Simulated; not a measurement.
# Bi4S4Br4, r2SCAN: a self-consistent calculation at fixed positions

Program: an electronic-structure code (development build), plane waves with its own PAW datasets. The cell is a known structure type with other elements put in, at an estimated volume, with no exact symmetry. It was generated, and needn't be a real material.

## Input

Lengths are in Å, energies in eV and positions fractional. Keys for the starting density, mixing and convergence are left out.

```yaml
crystal:
  lattice:
    - [8.0217046, -0.16091077, 0.14545296]
    - [-0.19461773, 9.02784019, -0.37754958]
    - [0.07272648, -0.15608008, 3.9526629]
  atoms:
    - { symbol: Bi, position: [0.141272, 0.118662, 0.260002] }
    - { symbol: Bi, position: [0.86307, 0.857957, 0.795342] }
    - { symbol: Bi, position: [0.637543, 0.356121, 0.236777] }
    - { symbol: Bi, position: [0.342864, 0.656467, 0.790788] }
    - { symbol: S, position: [0.822671, 0.024144, 0.197933] }
    - { symbol: S, position: [0.202778, 0.973475, 0.756757] }
    - { symbol: S, position: [0.307331, 0.46616, 0.251762] }
    - { symbol: S, position: [0.723985, 0.543216, 0.734597] }
    - { symbol: Br, position: [0.487598, 0.820559, 0.267815] }
    - { symbol: Br, position: [0.530886, 0.16636, 0.716533] }
    - { symbol: Br, position: [0.985442, 0.687236, 0.237234] }
    - { symbol: Br, position: [0.009264, 0.304545, 0.755063] }
kpoints:
  mp_grid: { grid: [3, 2, 5], shift: [0.0, 0.5, 0.5] }
magnetization:
  spin_polarized: false
scf:
  occupations: { method: fermi_dirac }
  lower_state_search: "off"
hamiltonian:
  pseudopotentials: { kind: paw }
  xc: r2scan
basis:
  ecutwfc: 500
```

## Result

- Free energy: -64439.5389 eV per cell, -5369.9616 eV per atom (its zero depends on the PAW datasets)
- Energy extrapolated to zero smearing: -64439.5382 eV per cell
- Valence electrons: 112
- k-points at the start of the run: 15
- Spin: not polarised

Electrons near each atom are the smooth valence density's integral over a sphere (radii in Å: Bi 1.40, S 1.32, Br 1.40). The spheres may overlap, only waves up to 11 Å⁻¹ are summed, and the values aren't ionic charges.

| Atom | Electrons |
|---|---|
| Bi 1 | 12.88 |
| Bi 2 | 13.05 |
| Bi 3 | 12.68 |
| Bi 4 | 12.70 |
| S 5 | 5.72 |
| S 6 | 5.57 |
| S 7 | 5.32 |
| S 8 | 5.31 |
| Br 9 | 6.23 |
| Br 10 | 6.21 |
| Br 11 | 6.21 |
| Br 12 | 6.18 |

Long-wave Fourier components of the smooth valence density, as its integral over the cell times exp(-iG·r), in electrons:

| h k l | d, Å | Re | Im |
|---|---|---|---|
| 0 1 0 | 9.001 | 4.04 | 2.47 |
| 1 0 0 | 8.013 | 2.42 | -0.31 |
| 1 -1 0 | 6.106 | 14.5 | -2.72 |
| 1 1 0 | 5.871 | 18.0 | -0.23 |
| 0 2 0 | 4.500 | -5.07 | -0.79 |
| 2 0 0 | 4.006 | -4.38 | 0.91 |
| 1 -2 0 | 3.992 | 25.1 | 0.15 |
| 0 0 1 | 3.941 | 5.56 | -0.44 |
| 1 2 0 | 3.859 | -20.5 | -2.57 |
| 0 1 -1 | 3.721 | 17.3 | 3.85 |
| 2 -1 0 | 3.715 | 31.8 | 1.11 |
| 2 1 0 | 3.608 | -26.9 | -2.84 |
| 1 0 1 | 3.585 | 1.50 | 2.90 |
| 0 1 1 | 3.508 | -16.2 | 4.05 |

This state isn't known to be the ground state.
